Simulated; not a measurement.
# Cs2F6InRb, PBE: a self-consistent calculation at fixed positions

Program: an electronic-structure code (development build), plane waves with its own PAW datasets. The cell is a known structure type with other elements put in, at an estimated volume. It was generated, and needn't be a real material.

## Input

Lengths are in Å, energies in eV and positions fractional. Keys for the starting density, mixing and convergence are left out.

```yaml
crystal:
  lattice:
    - [0.0, 4.855329, 4.855329]
    - [4.855329, 0.0, 4.855329]
    - [4.855329, 4.855329, 0.0]
  atoms:
    - { symbol: Cs, position: [0.25, 0.25, 0.25] }
    - { symbol: Cs, position: [0.75, 0.75, 0.75] }
    - { symbol: F, position: [0.78, 0.22, 0.22] }
    - { symbol: F, position: [0.22, 0.78, 0.22] }
    - { symbol: F, position: [0.22, 0.78, 0.78] }
    - { symbol: F, position: [0.78, 0.22, 0.78] }
    - { symbol: F, position: [0.22, 0.22, 0.78] }
    - { symbol: F, position: [0.78, 0.78, 0.22] }
    - { symbol: In, position: [0.0, 0.0, 0.0] }
    - { symbol: Rb, position: [0.5, 0.5, 0.5] }
kpoints:
  mp_grid: { grid: [3, 3, 3], shift: [0.0, 0.0, 0.0] }
magnetization:
  spin_polarized: false
scf:
  occupations: { method: fermi_dirac, width: 0.0493 }
  lower_state_search: "off"
hamiltonian:
  pseudopotentials: { kind: paw }
  xc: pbe
basis:
  ecutwfc: 420
```

## Result

- Free energy: -25067.5277 eV per cell, -2506.7528 eV per atom (its zero depends on the PAW datasets)
- Energy extrapolated to zero smearing: -25067.5277 eV per cell
- Valence electrons: 82
- k-points at the start of the run: 4
- Spin: not polarised

Electrons near each atom are the smooth valence density's integral over a sphere (radii in Å: Cs 1.40, F 0.96, In 1.40, Rb 1.40). The spheres may overlap, only waves up to 11 Å⁻¹ are summed, and the values aren't ionic charges.

| Atom | Electrons |
|---|---|
| Cs 1 | 6.67 |
| Cs 2 | 6.67 |
| F 3 | 6.68 |
| F 4 | 6.68 |
| F 5 | 6.68 |
| F 6 | 6.68 |
| F 7 | 6.68 |
| F 8 | 6.68 |
| In 9 | 11.49 |
| Rb 10 | 7.49 |

Long-wave Fourier components of the smooth valence density, as its integral over the cell times exp(-iG·r), in electrons:

| h k l | d, Å | Re | Im |
|---|---|---|---|
| 0 0 1 | 5.606 | 11.2 | 0.00 |
| 0 1 0 | 5.606 | 11.2 | 0.00 |
| 1 0 0 | 5.606 | 11.2 | 0.00 |
| 1 1 1 | 5.606 | 11.2 | 0.00 |
| 0 1 1 | 4.855 | 19.1 | 0.00 |
| 1 0 1 | 4.855 | 19.1 | 0.00 |
| 1 1 0 | 4.855 | 19.1 | 0.00 |
| 1 2 1 | 3.433 | 10.6 | 0.00 |
| 2 1 1 | 3.433 | 10.6 | 0.00 |
| 0 1 -1 | 3.433 | 10.6 | 0.00 |
| 1 0 -1 | 3.433 | 10.6 | 0.00 |
| 1 1 2 | 3.433 | 10.6 | 0.00 |
| 1 -1 0 | 3.433 | 10.6 | 0.00 |
| 0 1 2 | 2.928 | 1.49 | 0.00 |

This state isn't known to be the ground state.
